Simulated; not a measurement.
# Al6Nb2, RPBE: a self-consistent calculation at fixed positions

Program: an electronic-structure code (development build), plane waves with its own PAW datasets. The cell is a known structure type with other elements put in, then strained and with its atoms displaced. It was generated, and needn't be a real material.

## Input

Lengths are in Å, energies in eV and positions fractional. Keys for the starting density, mixing and convergence are left out.

```yaml
crystal:
  lattice:
    - [0.045392, 3.855589, -0.009875]
    - [3.972058, 0.045392, 0.078672]
    - [1.838735, 1.971827, -8.615047]
  atoms:
    - { symbol: Al, position: [0.533255, 0.012468, 0.011644] }
    - { symbol: Al, position: [0.946076, 0.455346, 0.963348] }
    - { symbol: Al, position: [0.645288, 0.16821, 0.559304] }
    - { symbol: Al, position: [0.370616, 0.62865, 0.518813] }
    - { symbol: Al, position: [0.349777, 0.389065, 0.263447] }
    - { symbol: Al, position: [0.618556, 0.681267, 0.709571] }
    - { symbol: Nb, position: [0.991774, 0.044729, 0.810425] }
    - { symbol: Nb, position: [0.890487, 0.905885, 0.227602] }
kpoints:
  mp_grid: { grid: [5, 5, 2], shift: [0.0, 0.0, 0.0] }
magnetization:
  spin_polarized: false
scf:
  occupations: { method: fermi_dirac }
  lower_state_search: "off"
hamiltonian:
  pseudopotentials: { kind: paw }
  xc: rpbe
basis:
  ecutwfc: 420
```

## Result

- Free energy: -12355.5645 eV per cell, -1544.4456 eV per atom (its zero depends on the PAW datasets)
- Energy extrapolated to zero smearing: -12355.5067 eV per cell
- Valence electrons: 44
- k-points at the start of the run: 26
- Spin: not polarised

Electrons near each atom are the smooth valence density's integral over a sphere (radii in Å: Al 1.40, Nb 1.40). The spheres may overlap, only waves up to 11 Å⁻¹ are summed, and the values aren't ionic charges.

| Atom | Electrons |
|---|---|
| Al 1 | 2.79 |
| Al 2 | 2.69 |
| Al 3 | 2.64 |
| Al 4 | 2.54 |
| Al 5 | 2.17 |
| Al 6 | 2.74 |
| Nb 7 | 11.88 |
| Nb 8 | 11.33 |

Long-wave Fourier components of the smooth valence density, as its integral over the cell times exp(-iG·r), in electrons:

| h k l | d, Å | Re | Im |
|---|---|---|---|
| 0 0 1 | 8.644 | 5.39 | 0.83 |
| 0 0 2 | 4.322 | -13.3 | 2.53 |
| 0 1 0 | 3.902 | 14.2 | 2.15 |
| 0 1 1 | 3.835 | 10.2 | 0.16 |
| 1 0 1 | 3.767 | 8.69 | 2.66 |
| 1 0 0 | 3.758 | 12.1 | 6.49 |
| 0 1 -1 | 3.331 | -1.10 | -1.28 |
| 1 0 2 | 3.213 | -9.36 | 0.31 |
| 0 1 2 | 3.210 | -7.57 | -0.05 |
| 1 0 -1 | 3.196 | 1.76 | 0.04 |
| 0 0 3 | 2.881 | -8.01 | 4.23 |
| 1 1 1 | 2.798 | 9.22 | 3.89 |
| 1 -1 0 | 2.733 | 11.4 | 3.19 |
| 1 1 0 | 2.681 | 7.27 | 4.48 |

This state isn't known to be the ground state.
